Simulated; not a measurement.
# Na2V2F4O4, r2SCAN: a self-consistent calculation at fixed positions

Program: an electronic-structure code (development build), plane waves with its own PAW datasets. The cell is strained, with displaced atoms. It was generated, and needn't be a real material.

## Input

Lengths are in Å, energies in eV and positions fractional. Keys for the starting density, mixing and convergence are left out.

```yaml
crystal:
  lattice:
    - [6.29769095, -0.01571782, -0.00583098]
    - [-0.00881809, 3.51796476, 0.00885978]
    - [-2.47022242, 0.02286244, 6.6560398]
  atoms:
    - { symbol: Na, position: [0.64406918, 0.71278415, 0.20762869] }
    - { symbol: Na, position: [0.39151148, 0.24344918, 0.7963996] }
    - { symbol: V, position: [0.13964131, 0.22298678, 0.21138627] }
    - { symbol: V, position: [0.86718898, 0.72530361, 0.79513206] }
    - { symbol: F, position: [0.63449659, 0.7264694, 0.89009342] }
    - { symbol: F, position: [0.3949368, 0.20010659, 0.13269756] }
    - { symbol: F, position: [0.11454795, 0.71365803, 0.76242792] }
    - { symbol: F, position: [0.88974886, 0.22441523, 0.25364089] }
    - { symbol: O, position: [0.91671265, 0.23567604, 0.85574608] }
    - { symbol: O, position: [0.11872735, 0.74184245, 0.14588692] }
    - { symbol: O, position: [0.7068892, 0.7676814, 0.55044783] }
    - { symbol: O, position: [0.28502269, 0.23677315, 0.44777642] }
kpoints:
  mp_grid: { grid: [3, 5, 3], shift: [0.0, 0.0, 0.0] }
magnetization:
  spin_polarized: false
scf:
  occupations: { method: fermi_dirac }
  lower_state_search: "off"
hamiltonian:
  pseudopotentials: { kind: paw }
  xc: r2scan
basis:
  ecutwfc: 500
```

## Result

- Free energy: -14335.0445 eV per cell, -1194.5870 eV per atom (its zero depends on the PAW datasets)
- Energy extrapolated to zero smearing: -14335.0445 eV per cell
- Valence electrons: 96
- k-points at the start of the run: 23
- Spin: not polarised

Electrons near each atom are the smooth valence density's integral over a sphere (radii in Å: Na 1.40, V 1.40, F 0.96, O 0.95). The spheres may overlap, only waves up to 11 Å⁻¹ are summed, and the values aren't ionic charges.

| Atom | Electrons |
|---|---|
| Na 1 | 8.42 |
| Na 2 | 8.34 |
| V 3 | 14.96 |
| V 4 | 14.99 |
| F 5 | 6.81 |
| F 6 | 6.79 |
| F 7 | 6.86 |
| F 8 | 6.83 |
| O 9 | 5.82 |
| O 10 | 5.82 |
| O 11 | 5.63 |
| O 12 | 5.71 |

Long-wave Fourier components of the smooth valence density, as its integral over the cell times exp(-iG·r), in electrons:

| h k l | d, Å | Re | Im |
|---|---|---|---|
| 0 0 1 | 6.654 | 16.6 | -1.03 |
| 1 0 0 | 5.902 | 9.98 | 0.64 |
| 1 0 -1 | 5.461 | 13.3 | -0.02 |
| 1 0 1 | 3.805 | -7.84 | 0.97 |
| 0 1 0 | 3.518 | 0.50 | -0.04 |
| 1 0 -2 | 3.460 | -5.94 | -1.27 |
| 0 0 2 | 3.327 | -32.3 | 2.07 |
| 2 0 -1 | 3.133 | 24.6 | -4.06 |
| 0 1 1 | 3.116 | -17.7 | -2.93 |
| 0 1 -1 | 3.103 | 16.3 | 5.54 |
| 1 -1 0 | 3.026 | 24.7 | -4.20 |
| 1 1 0 | 3.018 | -25.3 | -2.17 |
| 1 -1 -1 | 2.967 | -13.9 | 0.23 |
| 2 0 0 | 2.951 | -5.29 | -1.01 |

This state isn't known to be the ground state.
